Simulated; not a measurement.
# Co4Ta2Ga2, ωPBEh: a self-consistent calculation at fixed positions

Program: an electronic-structure code (development build), plane waves with its own PAW datasets. The cell is strained, with displaced atoms. It was generated, and needn't be a real material.

## Input

Lengths are in Å, energies in eV and positions fractional. Keys for the starting density, mixing and convergence are left out.

```yaml
crystal:
  lattice:
    - [-3.098522, -0.071962, 2.946919]
    - [3.157467, -0.109699, 3.005864]
    - [-0.037737, 6.140841, -0.181661]
  atoms:
    - { symbol: Co, position: [0.01056, 0.499022, 0.236592] }
    - { symbol: Co, position: [0.510694, 0.991673, 0.748256] }
    - { symbol: Co, position: [0.999413, 0.481541, 0.748665] }
    - { symbol: Co, position: [0.50885, 0.000994, 0.251461] }
    - { symbol: Ta, position: [0.007152, 0.97064, 0.501519] }
    - { symbol: Ta, position: [0.500884, 0.511382, 0.011843] }
    - { symbol: Ga, position: [0.005209, 0.976278, 0.000447] }
    - { symbol: Ga, position: [0.521259, 0.50301, 0.511768] }
kpoints:
  mp_grid: { grid: [3, 3, 2], shift: [0, 0, 0] }
magnetization:
  spin_polarized: false
scf:
  occupations: { method: fermi_dirac }
hamiltonian:
  pseudopotentials: { kind: paw }
  xc: wpbeh
basis:
  ecutwfc: 420
```

## Result

The hybrid ran on the mesh above. Its free energy and density were then corrected to a 4×4×3 mesh, by adding the change that a PBE run showed between the two meshes.

- Free energy: -47911.0928 eV per cell, -5988.8866 eV per atom (its zero depends on the PAW datasets)
- Valence electrons: 120
- k-points at the start of the run: 10
- Spin: not polarised

Electrons near each atom are the smooth valence density's integral over a sphere (radii in Å: Co 1.39, Ta 1.40, Ga 1.40). The spheres may overlap, only waves up to 11 Å⁻¹ are summed, and the values aren't ionic charges.

| Atom | Electrons |
|---|---|
| Co 1 | 16.95 |
| Co 2 | 16.90 |
| Co 3 | 16.89 |
| Co 4 | 16.92 |
| Ta 5 | 11.08 |
| Ta 6 | 11.10 |
| Ga 7 | 12.25 |
| Ga 8 | 12.21 |

Long-wave Fourier components of the smooth valence density, as the integral over the cell of the density times exp(-iG·r), in electrons:

| h k l | d, Å | Re | Im |
|---|---|---|---|
| 0 0 1 | 6.132 | 0.88 | 0.19 |
| 0 1 0 | 4.350 | -0.18 | 3.01 |
| 1 0 0 | 4.269 | 0.10 | 1.61 |
| 0 1 -1 | 3.638 | 2.19 | 0.48 |
| 1 0 -1 | 3.563 | 6.78 | -1.35 |
| 0 1 1 | 3.464 | 3.94 | 0.34 |
| 1 0 1 | 3.447 | 4.54 | -1.35 |
| 1 -1 0 | 3.127 | -19.8 | 0.73 |
| 0 0 2 | 3.066 | -19.6 | -4.98 |
| 1 1 0 | 2.972 | -19.9 | 0.29 |
| 1 -1 1 | 2.799 | -1.84 | 1.51 |
| 1 -1 -1 | 2.773 | 0.62 | 0.87 |
| 1 1 -1 | 2.740 | -3.38 | 0.89 |
| 1 1 1 | 2.614 | 2.18 | 1.38 |

This state isn't known to be the ground state. Spin polarisation was switched off, and a magnetic state may lie much lower.
